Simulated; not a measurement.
# PrSi2Ru2, PBE: a self-consistent calculation at fixed positions

Program: an electronic-structure code (development build), plane waves with its own PAW datasets. The cell is a known structure type with other elements put in, at an estimated volume. It was generated, and needn't be a real material.

## Input

Lengths are in Å, energies in eV and positions fractional. Keys for the starting density, mixing and convergence are left out.

```yaml
crystal:
  lattice:
    - [0.0, 4.231121, 0.0]
    - [4.231121, 0.0, 0.0]
    - [2.115561, 2.115561, -4.922268]
  atoms:
    - { symbol: Pr, position: [0.0, 0.0, 0.0] }
    - { symbol: Si, position: [0.373, 0.373, 0.254] }
    - { symbol: Si, position: [0.627, 0.627, 0.746] }
    - { symbol: Ru, position: [0.75, 0.25, 0.5] }
    - { symbol: Ru, position: [0.25, 0.75, 0.5] }
kpoints:
  mp_grid: { grid: [5, 5, 4], shift: [0.5, 0.5, 0.5] }
magnetization:
  spin_polarized: false
scf:
  occupations: { method: fermi_dirac, width: 0.0295 }
  lower_state_search: "off"
hamiltonian:
  pseudopotentials: { kind: paw }
  xc: pbe
basis:
  ecutwfc: 420
```

## Result

- Free energy: -19967.1810 eV per cell, -3993.4362 eV per atom (its zero depends on the PAW datasets)
- Energy extrapolated to zero smearing: -19967.1582 eV per cell
- Valence electrons: 53
- k-points at the start of the run: 30
- Spin: not polarised

Electrons near each atom are the smooth valence density's integral over a sphere (radii in Å: Pr 1.40, Si 1.40, Ru 1.40). The spheres may overlap, only waves up to 11 Å⁻¹ are summed, and the values aren't ionic charges.

| Atom | Electrons |
|---|---|
| Pr 1 | 10.38 |
| Si 2 | 3.79 |
| Si 3 | 3.79 |
| Ru 4 | 15.32 |
| Ru 5 | 15.32 |

Long-wave Fourier components of the smooth valence density, as its integral over the cell times exp(-iG·r), in electrons:

| h k l | d, Å | Re | Im |
|---|---|---|---|
| 0 0 1 | 4.922 | -17.3 | 0.00 |
| 0 1 0 | 3.887 | 4.95 | 0.00 |
| 0 1 1 | 3.887 | 4.95 | 0.00 |
| 1 0 0 | 3.887 | 4.95 | 0.00 |
| 1 0 1 | 3.887 | 4.95 | 0.00 |
| 1 1 1 | 2.992 | -11.6 | 0.00 |
| 1 -1 0 | 2.992 | -11.6 | 0.00 |
| 0 1 2 | 2.593 | 5.33 | 0.00 |
| 0 1 -1 | 2.593 | 5.33 | 0.00 |
| 1 0 2 | 2.593 | 5.33 | 0.00 |
| 1 0 -1 | 2.593 | 5.33 | 0.00 |
| 1 1 0 | 2.557 | 20.5 | 0.00 |
| 1 1 2 | 2.557 | 20.5 | 0.00 |
| 1 -1 1 | 2.557 | 20.5 | 0.00 |

This state isn't known to be the ground state.
